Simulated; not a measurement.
# Ag2K2F8, r2SCAN: a self-consistent calculation at fixed positions

Program: an electronic-structure code (development build), plane waves with its own PAW datasets. The cell is strained, with displaced atoms. It was generated, and needn't be a real material.

## Input

Lengths are in Å, energies in eV and positions fractional. Keys for the starting density, mixing and convergence are left out.

```yaml
crystal:
  lattice:
    - [0.000707, 5.781543, -0.00067]
    - [5.776332, 0.000707, -4.0e-05]
    - [2.888559, 2.891787, -5.710016]
  atoms:
    - { symbol: Ag, position: [0.502008, 0.002728, 0.002946] }
    - { symbol: Ag, position: [0.998128, 0.49644, 0.002099] }
    - { symbol: K, position: [0.247425, 0.254281, 0.496344] }
    - { symbol: K, position: [0.748776, 0.750138, 0.503971] }
    - { symbol: F, position: [0.774906, 0.273077, 0.773466] }
    - { symbol: F, position: [0.272753, 0.447427, 0.774093] }
    - { symbol: F, position: [0.461759, 0.955529, 0.763937] }
    - { symbol: F, position: [0.942447, 0.773281, 0.773912] }
    - { symbol: F, position: [0.726992, 0.549793, 0.234811] }
    - { symbol: F, position: [0.22623, 0.731516, 0.218211] }
    - { symbol: F, position: [0.051497, 0.213949, 0.232703] }
    - { symbol: F, position: [0.553849, 0.047518, 0.22567] }
kpoints:
  mp_grid: { grid: [4, 4, 3], shift: [0.5, 0.5, 0.0] }
magnetization:
  spin_polarized: false
scf:
  occupations: { method: gaussian, width: 0.1132 }
  lower_state_search: "off"
hamiltonian:
  pseudopotentials: { kind: paw }
  xc: r2scan
basis:
  ecutwfc: 500
```

## Result

- Free energy: -24770.4088 eV per cell, -2064.2007 eV per atom (its zero depends on the PAW datasets)
- Energy extrapolated to zero smearing: -24770.4088 eV per cell
- Valence electrons: 112
- k-points at the start of the run: 24
- Spin: not polarised

Electrons near each atom are the smooth valence density's integral over a sphere (radii in Å: Ag 1.40, K 1.40, F 0.96). The spheres may overlap, only waves up to 11 Å⁻¹ are summed, and the values aren't ionic charges.

| Atom | Electrons |
|---|---|
| Ag 1 | 19.09 |
| Ag 2 | 18.83 |
| K 3 | 7.86 |
| K 4 | 7.87 |
| F 5 | 6.76 |
| F 6 | 6.74 |
| F 7 | 6.72 |
| F 8 | 6.72 |
| F 9 | 6.73 |
| F 10 | 6.76 |
| F 11 | 6.72 |
| F 12 | 6.76 |

Long-wave Fourier components of the smooth valence density, as the integral over the cell of the density times exp(-iG·r), in electrons:

| h k l | d, Å | Re | Im |
|---|---|---|---|
| 0 0 1 | 5.710 | 25.4 | -0.46 |
| 1 0 1 | 5.159 | -0.73 | -0.21 |
| 1 0 0 | 5.158 | -0.03 | 1.24 |
| 0 1 1 | 5.154 | 0.26 | -0.89 |
| 0 1 0 | 5.154 | 0.68 | -0.73 |
| 1 1 1 | 4.087 | -30.5 | 0.00 |
| 1 -1 0 | 4.086 | -29.7 | 0.59 |
| 1 1 2 | 3.324 | -37.9 | 0.61 |
| 1 1 0 | 3.323 | -39.9 | 0.19 |
| 1 -1 1 | 3.323 | -40.0 | 0.03 |
| 1 -1 -1 | 3.322 | -38.9 | -0.27 |
| 1 0 2 | 3.180 | -0.51 | 0.40 |
| 1 0 -1 | 3.179 | 0.86 | 0.16 |
| 0 1 2 | 3.178 | 0.66 | -1.62 |

This state isn't known to be the ground state.
